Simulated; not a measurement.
# Cs2AuCl6Na, HSE06: a self-consistent calculation at fixed positions

Program: an electronic-structure code (development build), plane waves with its own PAW datasets. The cell is a known structure type with other elements put in, then strained and with its atoms displaced. It was generated, and needn't be a real material.

## Input

Lengths are in Å, energies in eV and positions fractional. Keys for the starting density, mixing and convergence are left out.

```yaml
crystal:
  lattice:
    - [0.194155, 5.154868, 5.118848]
    - [5.121492, 0.013372, 5.29963]
    - [5.110538, 5.324696, 0.024326]
  atoms:
    - { symbol: Cs, position: [0.788066, 0.758531, 0.7114] }
    - { symbol: Cs, position: [0.233802, 0.19027, 0.294141] }
    - { symbol: Au, position: [0.971514, 0.956241, 0.007656] }
    - { symbol: Cl, position: [0.78979, 0.766584, 0.228842] }
    - { symbol: Cl, position: [0.257636, 0.199223, 0.780976] }
    - { symbol: Cl, position: [0.231702, 0.801099, 0.746743] }
    - { symbol: Cl, position: [0.787016, 0.189167, 0.247892] }
    - { symbol: Cl, position: [0.77426, 0.213934, 0.790545] }
    - { symbol: Cl, position: [0.18873, 0.823007, 0.246276] }
    - { symbol: Na, position: [0.513331, 0.456224, 0.500385] }
kpoints:
  mp_grid: { grid: [2, 2, 2], shift: [0, 0, 0] }
magnetization:
  spin_polarized: false
scf:
  occupations: { method: fermi_dirac }
hamiltonian:
  pseudopotentials: { kind: paw }
  xc: hse06
basis:
  ecutwfc: 420
```

## Result

The hybrid ran on the mesh above. Its free energy and density were then corrected to a 3×3×3 mesh, by adding the change that a PBE run showed between the two meshes.

- Free energy: -32478.4575 eV per cell, -3247.8458 eV per atom (its zero depends on the PAW datasets)
- Valence electrons: 88
- k-points at the start of the run: 8
- Spin: not polarised

Electrons near each atom are the smooth valence density's integral over a sphere (radii in Å: Cs 1.40, Au 1.40, Cl 1.28, Na 1.40). The spheres may overlap, only waves up to 11 Å⁻¹ are summed, and the values aren't ionic charges.

| Atom | Electrons |
|---|---|
| Cs 1 | 6.70 |
| Cs 2 | 6.71 |
| Au 3 | 18.69 |
| Cl 4 | 6.82 |
| Cl 5 | 6.23 |
| Cl 6 | 6.43 |
| Cl 7 | 6.28 |
| Cl 8 | 6.40 |
| Cl 9 | 6.30 |
| Na 10 | 8.24 |

Long-wave Fourier components of the smooth valence density, as its integral over the cell times exp(-iG·r), in electrons:

| h k l | d, Å | Re | Im |
|---|---|---|---|
| 1 1 1 | 6.035 | 10.2 | 4.38 |
| 0 1 0 | 6.008 | 21.5 | 2.52 |
| 0 0 1 | 5.989 | 8.58 | -0.94 |
| 1 0 0 | 5.733 | 16.5 | 3.34 |
| 1 0 1 | 5.229 | 23.2 | -0.08 |
| 1 1 0 | 5.192 | 22.3 | 7.53 |
| 0 1 1 | 5.013 | 22.4 | 1.80 |
| 0 1 -1 | 3.743 | 19.1 | 6.61 |
| 1 1 2 | 3.687 | 19.4 | 7.59 |
| 1 2 1 | 3.683 | 16.7 | 11.1 |
| 2 1 1 | 3.628 | 17.9 | 9.49 |
| 1 -1 0 | 3.554 | 21.4 | -8.77 |
| 1 0 -1 | 3.535 | 18.5 | 5.60 |
| 1 0 2 | 3.186 | 4.00 | 1.54 |

This state isn't known to be the ground state.
